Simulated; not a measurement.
# Ge2B6C2, a composed functional: a self-consistent calculation at fixed positions

Program: an electronic-structure code (development build), plane waves with its own PAW datasets. The cell is a known structure type with other elements put in, at an estimated volume. It was generated, and needn't be a real material.

## Input

Lengths are in Å, energies in eV and positions fractional. Keys for the starting density, mixing and convergence are left out.

```yaml
crystal:
  lattice:
    - [0.0, 4.749383, 0.0]
    - [4.749383, 0.0, 0.0]
    - [2.374692, 2.374692, -3.561155]
  atoms:
    - { symbol: Ge, position: [0.75, 0.25, 0.5] }
    - { symbol: Ge, position: [0.25, 0.75, 0.5] }
    - { symbol: B, position: [0.7, 0.2, 0.0] }
    - { symbol: B, position: [0.2, 0.3, 0.0] }
    - { symbol: B, position: [0.3, 0.8, 0.0] }
    - { symbol: B, position: [0.8, 0.7, 0.0] }
    - { symbol: C, position: [0.0, 0.0, 0.0] }
    - { symbol: C, position: [0.5, 0.5, 0.0] }
    - { symbol: B, position: [0.25, 0.25, 0.5] }
    - { symbol: B, position: [0.75, 0.75, 0.5] }
kpoints:
  mp_grid: { grid: [5, 5, 5], shift: [0.0, 0.0, 0.5] }
magnetization:
  spin_polarized: false
scf:
  occupations: { method: cold, width: 0.0244 }
  lower_state_search: "off"
hamiltonian:
  pseudopotentials: { kind: paw }
  xc: { exchange: r2scan, correlation: pbe }
basis:
  ecutwfc: 500
```

## Result

- Free energy: -10028.8899 eV per cell, -1002.8890 eV per atom (its zero depends on the PAW datasets)
- Energy extrapolated to zero smearing: -10028.8900 eV per cell
- Valence electrons: 54
- k-points at the start of the run: 18
- Spin: not polarised

Electrons near each atom are the smooth valence density's integral over a sphere (radii in Å: Ge 1.40, B 1.15, C 1.06). The spheres may overlap, only waves up to 11 Å⁻¹ are summed, and the values aren't ionic charges.

| Atom | Electrons |
|---|---|
| Ge 1 | 13.62 |
| Ge 2 | 13.62 |
| B 3 | 3.04 |
| B 4 | 3.04 |
| B 5 | 3.04 |
| B 6 | 3.04 |
| C 7 | 4.38 |
| C 8 | 4.38 |
| B 9 | 2.93 |
| B 10 | 2.93 |

Long-wave Fourier components of the smooth valence density, as its integral over the cell times exp(-iG·r), in electrons:

| h k l | d, Å | Re | Im |
|---|---|---|---|
| 0 0 1 | 3.561 | -12.5 | 0.00 |
| 1 1 1 | 3.358 | -12.9 | 0.00 |
| 1 -1 0 | 3.358 | -12.9 | 0.00 |
| 1 1 2 | 2.443 | 18.6 | 0.00 |
| 1 1 0 | 2.443 | 18.6 | 0.00 |
| 1 -1 1 | 2.443 | 18.6 | 0.00 |
| 1 -1 -1 | 2.443 | 18.6 | 0.00 |
| 0 2 1 | 2.375 | 19.3 | 0.00 |
| 2 0 1 | 2.375 | 19.3 | 0.00 |
| 1 2 2 | 2.035 | 1.29 | 0.00 |
| 1 -2 0 | 2.035 | -1.29 | 0.00 |
| 2 1 2 | 2.035 | -1.29 | 0.00 |
| 2 -1 0 | 2.035 | 1.29 | 0.00 |
| 1 2 1 | 2.035 | 1.29 | 0.00 |

This state isn't known to be the ground state.
